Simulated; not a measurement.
# Se2Zr, PBEsol: a self-consistent calculation at fixed positions

Program: an electronic-structure code (development build), plane waves with its own PAW datasets. The cell is a known structure type with other elements put in, at an estimated volume. It was generated, and needn't be a real material.

## Input

Lengths are in Å, energies in eV and positions fractional. Keys for the starting density, mixing and convergence are left out.

```yaml
crystal:
  lattice:
    - [3.380517, 0.0, 0.0]
    - [-1.690259, 2.927616, 0.0]
    - [-1.690259, 0.975872, 6.457167]
  atoms:
    - { symbol: Se, position: [0.421, 0.579, 0.263] }
    - { symbol: Zr, position: [0.0, 0.0, 0.0] }
    - { symbol: Se, position: [0.246, 0.754, 0.738] }
kpoints:
  mp_grid: { grid: [6, 6, 3], shift: [0.5, 0.5, 0.5] }
magnetization:
  spin_polarized: false
scf:
  occupations: { method: fermi_dirac, width: 0.1121 }
  lower_state_search: "off"
hamiltonian:
  pseudopotentials: { kind: paw }
  xc: pbesol
basis:
  ecutwfc: 420
```

## Result

- Free energy: -14980.1717 eV per cell, -4993.3906 eV per atom (its zero depends on the PAW datasets)
- Energy extrapolated to zero smearing: -14980.1528 eV per cell
- Valence electrons: 44
- k-points at the start of the run: 33
- Spin: not polarised

Electrons near each atom are the smooth valence density's integral over a sphere (radii in Å: Se 1.40, Zr 1.40). The spheres may overlap, only waves up to 11 Å⁻¹ are summed, and the values aren't ionic charges.

| Atom | Electrons |
|---|---|
| Se 1 | 15.22 |
| Zr 2 | 10.43 |
| Se 3 | 15.22 |

Long-wave Fourier components of the smooth valence density, as its integral over the cell times exp(-iG·r), in electrons:

| h k l | d, Å | Re | Im |
|---|---|---|---|
| 0 0 1 | 6.457 | 7.71 | 0.01 |
| 0 0 2 | 3.229 | -16.2 | 0.14 |
| 1 0 0 | 2.895 | -3.40 | -15.8 |
| 1 -1 -1 | 2.895 | -3.40 | 15.8 |
| 0 1 0 | 2.895 | -3.40 | 15.8 |
| 1 0 -1 | 2.802 | 0.75 | -8.28 |
| 1 -1 0 | 2.802 | 0.75 | 8.28 |
| 0 1 1 | 2.802 | 0.75 | 8.28 |
| 1 0 1 | 2.505 | 10.3 | 9.59 |
| 1 -1 -2 | 2.505 | 10.3 | -9.59 |
| 0 1 -1 | 2.505 | 10.3 | -9.59 |
| 1 0 -2 | 2.336 | 12.4 | 14.4 |
| 1 -1 1 | 2.336 | 12.4 | -14.4 |
| 0 1 2 | 2.336 | 12.4 | -14.4 |

This state isn't known to be the ground state.
